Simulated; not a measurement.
# As2Eu2Ga2Sr2Ag2Bi2, r2SCAN: a self-consistent calculation at fixed positions

Program: an electronic-structure code (development build), plane waves with its own PAW datasets. The cell is a stack of two films. It was generated, and needn't be a real material.

## Input

Lengths are in Å, energies in eV and positions fractional. Keys for the starting density, mixing and convergence are left out.

```yaml
crystal:
  lattice:
    - [5.417109, -0.028083, 0.04772]
    - [0.044357, -8.704943, 0.028442]
    - [0.069434, -0.026201, 8.000981]
  atoms:
    - { symbol: As, position: [0.300733, 0.680705, 0.222703] }
    - { symbol: As, position: [0.781093, 0.311731, 0.215233] }
    - { symbol: Eu, position: [0.277474, 0.303156, 0.219765] }
    - { symbol: Eu, position: [0.790271, 0.67139, 0.209539] }
    - { symbol: Ga, position: [0.29819, 0.955773, 0.201701] }
    - { symbol: Ga, position: [0.720586, 0.025886, 0.184569] }
    - { symbol: Sr, position: [0.942131, 0.710918, 0.702093] }
    - { symbol: Sr, position: [0.014386, 0.268764, 0.702422] }
    - { symbol: Ag, position: [0.49174, 0.992234, 0.550198] }
    - { symbol: Ag, position: [0.526207, 0.500966, 0.874383] }
    - { symbol: Bi, position: [0.535258, 0.51894, 0.586868] }
    - { symbol: Bi, position: [0.551595, 0.013369, 0.87403] }
kpoints:
  mp_grid: { grid: [4, 2, 3], shift: [0.5, 0.0, 0.5] }
magnetization:
  spin_polarized: false
scf:
  occupations: { method: cold, width: 0.042 }
hamiltonian:
  pseudopotentials: { kind: paw }
  xc: r2scan
basis:
  ecutwfc: 500
```

## Result

- Free energy: -81997.9301 eV per cell, -6833.1608 eV per atom (its zero depends on the PAW datasets)
- Energy extrapolated to zero smearing: -81997.9289 eV per cell
- Valence electrons: 178
- k-points at the start of the run: 12
- Spin: not polarised

Electrons near each atom are the smooth valence density's integral over a sphere (radii in Å: As 1.40, Eu 1.40, Ga 1.40, Sr 1.40, Ag 1.40, Bi 1.40). The spheres may overlap, only waves up to 11 Å⁻¹ are summed, and the values aren't ionic charges.

| Atom | Electrons |
|---|---|
| As 1 | 14.25 |
| As 2 | 14.21 |
| Eu 3 | 14.75 |
| Eu 4 | 14.77 |
| Ga 5 | 12.08 |
| Ga 6 | 12.08 |
| Sr 7 | 8.01 |
| Sr 8 | 7.93 |
| Ag 9 | 18.01 |
| Ag 10 | 18.27 |
| Bi 11 | 13.18 |
| Bi 12 | 12.97 |

Long-wave Fourier components of the smooth valence density, as its integral over the cell times exp(-iG·r), in electrons:

| h k l | d, Å | Re | Im |
|---|---|---|---|
| 0 1 0 | 8.704 | -2.98 | 1.39 |
| 0 0 1 | 8.000 | 9.20 | -29.1 |
| 0 1 1 | 5.909 | -4.55 | -9.13 |
| 0 1 -1 | 5.871 | -4.36 | 4.14 |
| 1 0 0 | 5.416 | -48.2 | 10.9 |
| 1 1 0 | 4.620 | -6.11 | -7.07 |
| 1 -1 0 | 4.578 | -8.59 | -0.31 |
| 1 0 1 | 4.522 | -6.61 | -6.55 |
| 1 0 -1 | 4.449 | 7.94 | 16.4 |
| 0 2 0 | 4.352 | 26.2 | -5.86 |
| 1 1 1 | 4.033 | 9.88 | 6.07 |
| 0 0 2 | 4.000 | -52.7 | -32.4 |
| 1 -1 1 | 3.993 | 7.00 | 14.8 |
| 1 1 -1 | 3.969 | 10.7 | 5.69 |

This state isn't known to be the ground state.
